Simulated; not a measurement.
# OH2, r2SCAN: a self-consistent calculation at fixed positions

Program: an electronic-structure code (development build), plane waves with its own PAW datasets. The system is an isolated atom, molecule or cluster in a periodic box.

## Input

Lengths are in Å, energies in eV and positions fractional. Keys for the starting density, mixing and convergence are left out.

```yaml
crystal:
  lattice:
    - [10.871234, 0.0, 0.0]
    - [0.0, 11.561765, 0.0]
    - [0.0, 0.0, 11.021957]
  atoms:
    - { symbol: O, position: [0.529038768, 0.514764821, 0.509691093] }
    - { symbol: H, position: [0.487287524, 0.442832899, 0.535479063] }
    - { symbol: H, position: [0.470961232, 0.557167101, 0.464520937] }
kpoints:
  mp_grid: { grid: [1, 1, 1], shift: [0.0, 0.0, 0.0] }
magnetization:
  spin_polarized: false
scf:
  occupations: { method: fermi_dirac }
  lower_state_search: "off"
hamiltonian:
  pseudopotentials: { kind: paw }
  xc: r2scan
basis:
  ecutwfc: 500
```

## Result

- Free energy: -600.3373 eV per cell, -200.1124 eV per atom (its zero depends on the PAW datasets)
- Energy extrapolated to zero smearing: -600.3373 eV per cell
- Valence electrons: 8
- k-points at the start of the run: 1
- Spin: not polarised

Electrons near each atom are the smooth valence density's integral over a sphere (radii in Å: O 0.95, H 0.66). The spheres may overlap, only waves up to 11 Å⁻¹ are summed, and the values aren't ionic charges.

| Atom | Electrons |
|---|---|
| O 1 | 5.98 |
| H 2 | 1.00 |
| H 3 | 1.12 |

Long-wave Fourier components of the smooth valence density, as its integral over the cell times exp(-iG·r), in electrons:

| h k l | d, Å | Re | Im |
|---|---|---|---|
| 0 1 0 | 11.562 | -7.69 | 0.60 |
| 0 0 1 | 11.022 | -7.72 | 0.39 |
| 1 0 0 | 10.871 | -7.64 | 1.00 |
| 0 1 1 | 7.978 | 7.45 | -0.96 |
| 0 1 -1 | 7.978 | 7.39 | -0.20 |
| 1 1 0 | 7.920 | 7.27 | -1.55 |
| 1 -1 0 | 7.920 | 7.43 | -0.41 |
| 1 0 1 | 7.740 | 7.30 | -1.35 |
| 1 0 -1 | 7.740 | 7.44 | -0.59 |
| 1 1 1 | 6.432 | -6.97 | 1.85 |
| 1 1 -1 | 6.432 | -7.05 | 1.15 |
| 1 -1 1 | 6.432 | -7.08 | 0.78 |
| 1 -1 -1 | 6.432 | -7.27 | 0.02 |
| 0 2 0 | 5.781 | 6.85 | -1.10 |

This state isn't known to be the ground state.
